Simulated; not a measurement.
# Pb2Pd4Gd4, a composed functional: a self-consistent calculation at fixed positions

Program: an electronic-structure code (development build), plane waves with its own PAW datasets. The cell is strained, with displaced atoms. It was generated, and needn't be a real material.

## Input

Lengths are in Å, energies in eV and positions fractional. Keys for the starting density, mixing and convergence are left out.

```yaml
crystal:
  lattice:
    - [7.83366, 0.006594, -0.112599]
    - [0.006594, 7.781586, 0.1969]
    - [-0.053829, 0.09413, 3.800423]
  atoms:
    - { symbol: Pb, position: [0.021517, 0.011687, 0.98923] }
    - { symbol: Pb, position: [0.516114, 0.476722, 0.059834] }
    - { symbol: Pd, position: [0.378316, 0.898622, 0.043461] }
    - { symbol: Pd, position: [0.120409, 0.381877, 0.98741] }
    - { symbol: Pd, position: [0.620641, 0.140042, 0.959713] }
    - { symbol: Pd, position: [0.887358, 0.60533, 0.99758] }
    - { symbol: Gd, position: [0.152127, 0.675326, 0.475077] }
    - { symbol: Gd, position: [0.340105, 0.163391, 0.521899] }
    - { symbol: Gd, position: [0.825947, 0.329954, 0.548166] }
    - { symbol: Gd, position: [0.663045, 0.814086, 0.476887] }
kpoints:
  mp_grid: { grid: [3, 3, 5], shift: [0.5, 0.5, 0.0] }
magnetization:
  spin_polarized: false
scf:
  occupations: { method: fermi_dirac, width: 0.0432 }
  lower_state_search: "off"
hamiltonian:
  pseudopotentials: { kind: paw }
  xc: { exchange: rpw86, correlation: vwn5 }
basis:
  ecutwfc: 420
```

## Result

- Free energy: -90319.0726 eV per cell, -9031.9073 eV per atom (its zero depends on the PAW datasets)
- Energy extrapolated to zero smearing: -90319.0233 eV per cell
- Valence electrons: 172
- k-points at the start of the run: 23
- Spin: not polarised

Electrons near each atom are the smooth valence density's integral over a sphere (radii in Å: Pb 1.40, Pd 1.40, Gd 1.40). The spheres may overlap, only waves up to 11 Å⁻¹ are summed, and the values aren't ionic charges.

| Atom | Electrons |
|---|---|
| Pb 1 | 12.17 |
| Pb 2 | 12.19 |
| Pd 3 | 17.48 |
| Pd 4 | 17.47 |
| Pd 5 | 17.50 |
| Pd 6 | 17.53 |
| Gd 7 | 15.95 |
| Gd 8 | 16.02 |
| Gd 9 | 16.03 |
| Gd 10 | 15.91 |

Long-wave Fourier components of the smooth valence density, as its integral over the cell times exp(-iG·r), in electrons:

| h k l | d, Å | Re | Im |
|---|---|---|---|
| 1 0 0 | 7.831 | 0.29 | 0.22 |
| 0 1 0 | 7.774 | -1.73 | -5.46 |
| 1 1 0 | 5.525 | -25.0 | -3.17 |
| 1 -1 0 | 5.510 | -27.5 | -10.9 |
| 2 0 0 | 3.916 | -0.17 | -5.96 |
| 0 2 0 | 3.887 | -4.61 | -0.26 |
| 0 0 1 | 3.796 | 22.6 | -0.06 |
| 2 1 0 | 3.501 | 1.47 | 3.33 |
| 2 -1 0 | 3.493 | -3.42 | 2.43 |
| 1 2 0 | 3.486 | 4.01 | -8.95 |
| 0 1 1 | 3.480 | 11.5 | -4.68 |
| 1 -2 0 | 3.478 | 1.49 | -2.34 |
| 1 0 -1 | 3.455 | 7.62 | -6.78 |
| 1 0 1 | 3.378 | -3.35 | 3.90 |

A later search on this cell and these settings reached a state 1.7 meV per atom lower, so the state above isn't the ground state.
